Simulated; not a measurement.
# Si2Ba, r2SCAN: a self-consistent calculation at fixed positions

Program: an electronic-structure code (development build), plane waves with its own PAW datasets. The cell matches entry 1529990 of the Crystallography Open Database, at 0.994 times its volume per atom.

## Input

Lengths are in Å, energies in eV and positions fractional. Keys for the starting density, mixing and convergence are left out.

```yaml
crystal:
  lattice:
    - [2.1903, 3.793709, 0.0]
    - [-2.1903, 3.793709, 0.0]
    - [0.0, 0.0, 4.819658]
  atoms:
    - { symbol: Si, position: [0.3333, 0.3334, 0.5] }
    - { symbol: Si, position: [0.6666, 0.6667, 0.5] }
    - { symbol: Ba, position: [0.0, 0.0, 0.0] }
kpoints:
  mp_grid: { grid: [5, 5, 4], shift: [0.0, 0.0, 0.5] }
magnetization:
  spin_polarized: false
scf:
  occupations: { method: gaussian, width: 0.0107 }
  lower_state_search: "off"
hamiltonian:
  pseudopotentials: { kind: paw }
  xc: r2scan
basis:
  ecutwfc: 500
```

## Result

- Free energy: -7243.6775 eV per cell, -2414.5592 eV per atom (its zero depends on the PAW datasets)
- Energy extrapolated to zero smearing: -7243.6775 eV per cell
- Valence electrons: 18
- k-points at the start of the run: 18
- Spin: not polarised

Electrons near each atom are the smooth valence density's integral over a sphere (radii in Å: Si 1.40, Ba 1.40). The spheres may overlap, only waves up to 11 Å⁻¹ are summed, and the values aren't ionic charges.

| Atom | Electrons |
|---|---|
| Si 1 | 3.21 |
| Si 2 | 3.21 |
| Ba 3 | 7.40 |

Long-wave Fourier components of the smooth valence density, as the integral over the cell of the density times exp(-iG·r), in electrons:

| h k l | d, Å | Re | Im |
|---|---|---|---|
| 0 0 1 | 4.820 | 1.33 | 0.00 |
| 0 1 0 | 3.794 | 3.04 | 0.00 |
| 1 0 0 | 3.794 | 3.04 | 0.00 |
| 1 1 0 | 3.794 | 3.04 | 0.00 |
| 0 1 1 | 2.981 | 4.38 | 0.00 |
| 0 1 -1 | 2.981 | 4.38 | 0.00 |
| 1 0 1 | 2.981 | 4.38 | 0.00 |
| 1 0 -1 | 2.981 | 4.38 | 0.00 |
| 1 1 1 | 2.981 | 4.38 | 0.00 |
| 1 1 -1 | 2.981 | 4.38 | 0.00 |
| 0 0 2 | 2.410 | 2.61 | 0.00 |
| 1 -1 0 | 2.190 | 1.81 | 0.00 |
| 1 2 0 | 2.190 | 1.81 | 0.00 |
| 2 1 0 | 2.190 | 1.81 | 0.00 |

This state isn't known to be the ground state.
